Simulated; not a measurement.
# Cl6Bi2Ag2, r2SCANh: a self-consistent calculation at fixed positions

Program: an electronic-structure code (development build), plane waves with its own PAW datasets. The cell is a known structure type with other elements put in, then strained and with its atoms displaced. It was generated, and needn't be a real material.

## Input

Lengths are in Å, energies in eV and positions fractional. Keys for the starting density, mixing and convergence are left out.

```yaml
crystal:
  lattice:
    - [4.04278, 0.000776, 0.000544]
    - [2.020051, -6.978653, 0.001714]
    - [-0.001209, 0.001855, -8.984034]
  atoms:
    - { symbol: Cl, position: [0.305935, 0.325059, 0.431264] }
    - { symbol: Cl, position: [0.618676, 0.702117, 0.931005] }
    - { symbol: Cl, position: [0.676283, 0.704338, 0.55484] }
    - { symbol: Cl, position: [0.349402, 0.316341, 0.059322] }
    - { symbol: Bi, position: [0.289296, 0.433938, 0.739356] }
    - { symbol: Bi, position: [0.737863, 0.577905, 0.257749] }
    - { symbol: Ag, position: [0.025727, 0.989185, 0.50289] }
    - { symbol: Ag, position: [0.997049, 0.003054, 0.999064] }
    - { symbol: Cl, position: [0.933048, 0.13917, 0.74829] }
    - { symbol: Cl, position: [0.081118, 0.840455, 0.254543] }
kpoints:
  mp_grid: { grid: [3, 2, 1], shift: [0, 0, 0] }
magnetization:
  spin_polarized: false
scf:
  occupations: { method: cold, width: 0.1127 }
hamiltonian:
  pseudopotentials: { kind: paw }
  xc: r2scanh
basis:
  ecutwfc: 500
```

## Result

The hybrid ran on the mesh above. Its free energy and density were then corrected to a 5×3×2 mesh, by adding the change that an r2SCAN run showed between the two meshes.

- Free energy: -46533.6607 eV per cell, -4653.3661 eV per atom (its zero depends on the PAW datasets)
- Valence electrons: 110
- k-points at the start of the run: 4
- Spin: not polarised

Electrons near each atom are the smooth valence density's integral over a sphere (radii in Å: Cl 1.28, Bi 1.40, Ag 1.40). The spheres may overlap, only waves up to 11 Å⁻¹ are summed, and the values aren't ionic charges.

| Atom | Electrons |
|---|---|
| Cl 1 | 6.18 |
| Cl 2 | 6.17 |
| Cl 3 | 6.20 |
| Cl 4 | 6.16 |
| Bi 5 | 12.50 |
| Bi 6 | 12.51 |
| Ag 7 | 17.95 |
| Ag 8 | 17.90 |
| Cl 9 | 6.30 |
| Cl 10 | 6.30 |

Long-wave Fourier components of the smooth valence density, as its integral over the cell times exp(-iG·r), in electrons:

| h k l | d, Å | Re | Im |
|---|---|---|---|
| 0 0 1 | 8.984 | -1.83 | 0.34 |
| 0 1 0 | 6.979 | 9.99 | 2.81 |
| 0 1 -1 | 5.513 | -9.88 | -3.16 |
| 0 1 1 | 5.510 | 12.5 | -0.67 |
| 0 0 2 | 4.492 | 14.2 | 0.50 |
| 1 0 0 | 3.884 | 24.4 | -2.87 |
| 1 1 0 | 3.883 | 21.0 | -0.63 |
| 0 1 -2 | 3.778 | 37.7 | 0.72 |
| 0 1 2 | 3.776 | 34.6 | -0.17 |
| 1 0 -1 | 3.565 | -10.4 | 3.53 |
| 1 1 -1 | 3.565 | 10.1 | -1.88 |
| 1 0 1 | 3.565 | 6.72 | 0.75 |
| 1 1 1 | 3.564 | -5.97 | 3.67 |
| 0 2 0 | 3.490 | 23.9 | 2.19 |

This state isn't known to be the ground state.
